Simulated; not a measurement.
# GdBi2O4I, PBE: a self-consistent calculation at fixed positions

Program: an electronic-structure code (development build), plane waves with its own PAW datasets. The cell is a known structure type with other elements put in, then strained and with its atoms displaced. It was generated, and needn't be a real material.

## Input

Lengths are in Å, energies in eV and positions fractional. Keys for the starting density, mixing and convergence are left out.

```yaml
crystal:
  lattice:
    - [4.079503, 0.00075, -0.025204]
    - [0.00075, 3.950283, 0.012729]
    - [-0.060826, 0.030721, 9.258883]
  atoms:
    - { symbol: Gd, position: [0.008882, 0.000676, 0.000146] }
    - { symbol: Bi, position: [0.500628, 0.499578, 0.735024] }
    - { symbol: Bi, position: [0.505785, 0.508792, 0.267257] }
    - { symbol: O, position: [0.51678, 0.005827, 0.848997] }
    - { symbol: O, position: [0.991263, 0.506135, 0.849666] }
    - { symbol: O, position: [0.506259, 0.989709, 0.15132] }
    - { symbol: O, position: [0.976744, 0.505018, 0.152443] }
    - { symbol: I, position: [0.992042, 0.005507, 0.493567] }
kpoints:
  mp_grid: { grid: [5, 5, 2], shift: [0.0, 0.5, 0.5] }
magnetization:
  spin_polarized: false
scf:
  occupations: { method: fermi_dirac }
  lower_state_search: "off"
hamiltonian:
  pseudopotentials: { kind: paw }
  xc: pbe
basis:
  ecutwfc: 420
```

## Result

- Free energy: -43905.2383 eV per cell, -5488.1548 eV per atom (its zero depends on the PAW datasets)
- Energy extrapolated to zero smearing: -43904.8773 eV per cell
- Valence electrons: 89
- k-points at the start of the run: 25
- Spin: not polarised

Electrons near each atom are the smooth valence density's integral over a sphere (radii in Å: Gd 1.40, Bi 1.40, O 0.95, I 1.40). The spheres may overlap, only waves up to 11 Å⁻¹ are summed, and the values aren't ionic charges.

| Atom | Electrons |
|---|---|
| Gd 1 | 15.78 |
| Bi 2 | 12.68 |
| Bi 3 | 12.71 |
| O 4 | 5.66 |
| O 5 | 5.64 |
| O 6 | 5.66 |
| O 7 | 5.64 |
| I 8 | 15.13 |

Long-wave Fourier components of the smooth valence density, as its integral over the cell times exp(-iG·r), in electrons:

| h k l | d, Å | Re | Im |
|---|---|---|---|
| 0 0 1 | 9.258 | 11.6 | -0.70 |
| 0 0 2 | 4.629 | -1.27 | 1.41 |
| 1 0 0 | 4.079 | 5.38 | 2.11 |
| 0 1 0 | 3.950 | 5.39 | 0.54 |
| 1 0 -1 | 3.751 | 1.99 | 0.19 |
| 1 0 1 | 3.716 | 2.84 | -0.77 |
| 0 1 1 | 3.642 | 3.31 | 0.12 |
| 0 1 -1 | 3.625 | 1.54 | 1.05 |
| 0 0 3 | 3.086 | -12.3 | -1.19 |
| 1 0 -2 | 3.080 | 36.8 | -1.57 |
| 1 0 2 | 3.041 | 36.4 | -0.20 |
| 0 1 2 | 3.015 | 36.5 | -0.38 |
| 0 1 -2 | 2.995 | 35.6 | -1.48 |
| 1 1 0 | 2.838 | 16.9 | -1.18 |

This state isn't known to be the ground state.
